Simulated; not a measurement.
# S8B4Ba2, r2SCAN: a self-consistent calculation at fixed positions

Program: an electronic-structure code (development build), plane waves with its own PAW datasets. The cell is a crystal's, with a point defect. It was generated, and needn't be a real material.

## Input

Lengths are in Å, energies in eV and positions fractional. Keys for the starting density, mixing and convergence are left out.

```yaml
crystal:
  lattice:
    - [6.583433, -0.018189, 0.02145]
    - [3.313198, -8.008968, 0.031227]
    - [2.118695, 0.008805, -5.46446]
  atoms:
    - { symbol: S, position: [0.295381, 0.015849, 0.75714] }
    - { symbol: S, position: [0.302422, 0.961102, 0.260238] }
    - { symbol: B, position: [0.829449, 0.736881, 0.645251] }
    - { symbol: B, position: [0.570311, 0.260789, 0.142062] }
    - { symbol: B, position: [0.456556, 0.040125, 0.960936] }
    - { symbol: S, position: [0.502719, 0.974498, 0.421794] }
    - { symbol: S, position: [0.462693, 0.258229, 0.910307] }
    - { symbol: S, position: [0.669113, 0.721578, 0.474179] }
    - { symbol: Ba, position: [0.886127, 0.29077, 0.516236] }
    - { symbol: Ba, position: [0.224198, 0.68531, 0.02027] }
    - { symbol: S, position: [0.68043, 0.107146, 0.360484] }
    - { symbol: S, position: [0.788162, 0.908863, 0.789939] }
    - { symbol: S, position: [0.141926, 0.545777, 0.565793] }
    - { symbol: B, position: [0.711026, 0.449306, 0.085416] }
kpoints:
  mp_grid: { grid: [3, 3, 4], shift: [0.5, 0.5, 0.0] }
magnetization:
  spin_polarized: false
scf:
  occupations: { method: fermi_dirac }
  lower_state_search: "off"
hamiltonian:
  pseudopotentials: { kind: paw }
  xc: r2scan
basis:
  ecutwfc: 500
```

## Result

- Free energy: -19800.4688 eV per cell, -1414.3192 eV per atom (its zero depends on the PAW datasets)
- Energy extrapolated to zero smearing: -19800.3494 eV per cell
- Valence electrons: 80
- k-points at the start of the run: 19
- Spin: not polarised

Electrons near each atom are the smooth valence density's integral over a sphere (radii in Å: S 1.32, B 1.15, Ba 1.40). The spheres may overlap, only waves up to 11 Å⁻¹ are summed, and the values aren't ionic charges.

| Atom | Electrons |
|---|---|
| S 1 | 5.81 |
| S 2 | 5.88 |
| B 3 | 3.42 |
| B 4 | 3.11 |
| B 5 | 3.29 |
| S 6 | 6.77 |
| S 7 | 5.76 |
| S 8 | 5.77 |
| Ba 9 | 7.38 |
| Ba 10 | 7.33 |
| S 11 | 5.99 |
| S 12 | 5.77 |
| S 13 | 5.31 |
| B 14 | 2.17 |

Long-wave Fourier components of the smooth valence density, as the integral over the cell of the density times exp(-iG·r), in electrons:

| h k l | d, Å | Re | Im |
|---|---|---|---|
| 0 1 0 | 8.000 | 12.0 | 0.71 |
| 1 1 0 | 5.751 | -6.61 | 3.88 |
| 1 0 0 | 5.724 | -9.58 | 1.78 |
| 0 0 1 | 5.471 | -6.56 | 1.63 |
| 1 1 1 | 4.854 | 5.14 | 3.30 |
| 1 0 1 | 4.851 | -5.96 | -5.88 |
| 0 1 -1 | 4.527 | 1.11 | 1.07 |
| 0 1 1 | 4.505 | -3.33 | -0.58 |
| 1 2 0 | 4.042 | -9.17 | -8.64 |
| 1 -1 0 | 4.014 | -15.6 | -3.49 |
| 0 2 0 | 4.000 | 0.20 | -2.16 |
| 1 2 1 | 3.685 | 0.44 | 6.20 |
| 1 -1 1 | 3.681 | 1.86 | -3.10 |
| 1 1 -1 | 3.433 | 10.8 | 10.7 |

This state isn't known to be the ground state.
